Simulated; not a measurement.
# Hf3SeB4, a composed functional: a self-consistent calculation at fixed positions

Program: an electronic-structure code (development build), plane waves with its own PAW datasets. The cell is a known structure type with other elements put in, at an estimated volume. It was generated, and needn't be a real material.

## Input

Lengths are in Å, energies in eV and positions fractional. Keys for the starting density, mixing and convergence are left out.

```yaml
crystal:
  lattice:
    - [3.382714, 0.0, 0.0]
    - [0.0, 9.092462, 0.0]
    - [0.0, 0.0, 3.360011]
  atoms:
    - { symbol: Hf, position: [0.0, 0.312, 0.0] }
    - { symbol: Hf, position: [0.0, 0.688, 0.0] }
    - { symbol: Se, position: [0.5, 0.5, 0.5] }
    - { symbol: B, position: [0.5, 0.212, 0.5] }
    - { symbol: B, position: [0.5, 0.788, 0.5] }
    - { symbol: B, position: [0.0, 0.106, 0.5] }
    - { symbol: B, position: [0.0, 0.894, 0.5] }
    - { symbol: Hf, position: [0.5, 0.0, 0.0] }
kpoints:
  mp_grid: { grid: [5, 2, 5], shift: [0.5, 0.0, 0.5] }
magnetization:
  spin_polarized: false
scf:
  occupations: { method: gaussian, width: 0.0149 }
  lower_state_search: "off"
hamiltonian:
  pseudopotentials: { kind: paw }
  xc: { exchange: r2scan, correlation: pbe }
basis:
  ecutwfc: 500
```

## Result

- Free energy: -53302.5257 eV per cell, -6662.8157 eV per atom (its zero depends on the PAW datasets)
- Energy extrapolated to zero smearing: -53302.5252 eV per cell
- Valence electrons: 106
- k-points at the start of the run: 18
- Spin: not polarised

Electrons near each atom are the smooth valence density's integral over a sphere (radii in Å: Hf 1.40, Se 1.40, B 1.15). The spheres may overlap, only waves up to 11 Å⁻¹ are summed, and the values aren't ionic charges.

| Atom | Electrons |
|---|---|
| Hf 1 | 24.04 |
| Hf 2 | 24.04 |
| Se 3 | 15.26 |
| B 4 | 2.93 |
| B 5 | 2.93 |
| B 6 | 3.01 |
| B 7 | 3.01 |
| Hf 8 | 24.14 |

Long-wave Fourier components of the smooth valence density, as its integral over the cell times exp(-iG·r), in electrons:

| h k l | d, Å | Re | Im |
|---|---|---|---|
| 0 1 0 | 9.092 | -3.58 | 0.00 |
| 0 2 0 | 4.546 | 1.30 | 0.00 |
| 1 0 0 | 3.383 | 6.92 | 0.00 |
| 0 0 1 | 3.360 | 37.8 | 0.00 |
| 1 1 0 | 3.170 | -18.7 | 0.00 |
| 1 -1 0 | 3.170 | -18.7 | 0.00 |
| 0 1 1 | 3.152 | 12.6 | 0.00 |
| 0 1 -1 | 3.152 | 12.6 | 0.00 |
| 0 3 0 | 3.031 | 35.6 | 0.00 |
| 1 2 0 | 2.714 | -46.7 | 0.00 |
| 1 -2 0 | 2.714 | -46.7 | 0.00 |
| 0 2 1 | 2.702 | -15.5 | 0.00 |
| 0 2 -1 | 2.702 | -15.5 | 0.00 |
| 1 0 1 | 2.384 | 23.7 | 0.00 |

This state isn't known to be the ground state.
